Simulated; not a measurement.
# Ba3Hf, BLYP: a self-consistent calculation at fixed positions

Program: an electronic-structure code (development build), plane waves with its own PAW datasets. The cell is a known structure type with other elements put in, then strained and with its atoms displaced. It was generated, and needn't be a real material.

## Input

Lengths are in Å, energies in eV and positions fractional. Keys for the starting density, mixing and convergence are left out.

```yaml
crystal:
  lattice:
    - [4.935613, -0.00471, 0.000225]
    - [-0.00471, 4.938518, 0.004231]
    - [0.000225, 0.004231, 4.936435]
  atoms:
    - { symbol: Ba, position: [0.03155, 0.494445, 0.503857] }
    - { symbol: Ba, position: [0.500984, 0.003742, 0.507156] }
    - { symbol: Ba, position: [0.501225, 0.464223, 0.006514] }
    - { symbol: Hf, position: [0.002529, 0.013679, 0.010633] }
kpoints:
  mp_grid: { grid: [4, 4, 4], shift: [0.0, 0.5, 0.0] }
magnetization:
  spin_polarized: false
scf:
  occupations: { method: gaussian, width: 0.2194 }
  lower_state_search: "off"
hamiltonian:
  pseudopotentials: { kind: paw }
  xc: blyp
basis:
  ecutwfc: 420
```

## Result

- Free energy: -33645.3417 eV per cell, -8411.3354 eV per atom (its zero depends on the PAW datasets)
- Energy extrapolated to zero smearing: -33645.2761 eV per cell
- Valence electrons: 56
- k-points at the start of the run: 32
- Spin: not polarised

Electrons near each atom are the smooth valence density's integral over a sphere (radii in Å: Ba 1.40, Hf 1.40). The spheres may overlap, only waves up to 11 Å⁻¹ are summed, and the values aren't ionic charges.

| Atom | Electrons |
|---|---|
| Ba 1 | 7.61 |
| Ba 2 | 7.61 |
| Ba 3 | 7.62 |
| Hf 4 | 24.00 |

Long-wave Fourier components of the smooth valence density, as its integral over the cell times exp(-iG·r), in electrons:

| h k l | d, Å | Re | Im |
|---|---|---|---|
| 0 1 0 | 4.939 | 15.6 | -3.74 |
| 0 0 1 | 4.936 | 15.5 | -1.29 |
| 1 0 0 | 4.936 | 15.4 | -1.56 |
| 1 -1 0 | 3.494 | 14.6 | 1.27 |
| 0 1 1 | 3.494 | 14.5 | -3.34 |
| 1 0 1 | 3.490 | 14.7 | -0.61 |
| 1 0 -1 | 3.490 | 14.7 | 1.75 |
| 0 1 -1 | 3.488 | 14.8 | -1.33 |
| 1 1 0 | 3.488 | 14.5 | -0.17 |
| 1 -1 -1 | 2.854 | 25.6 | 1.28 |
| 1 -1 1 | 2.851 | 25.7 | -1.62 |
| 1 1 1 | 2.850 | 25.5 | -3.10 |
| 1 1 -1 | 2.847 | 25.7 | -0.21 |
| 0 2 0 | 2.469 | 21.1 | -1.60 |

This state isn't known to be the ground state.
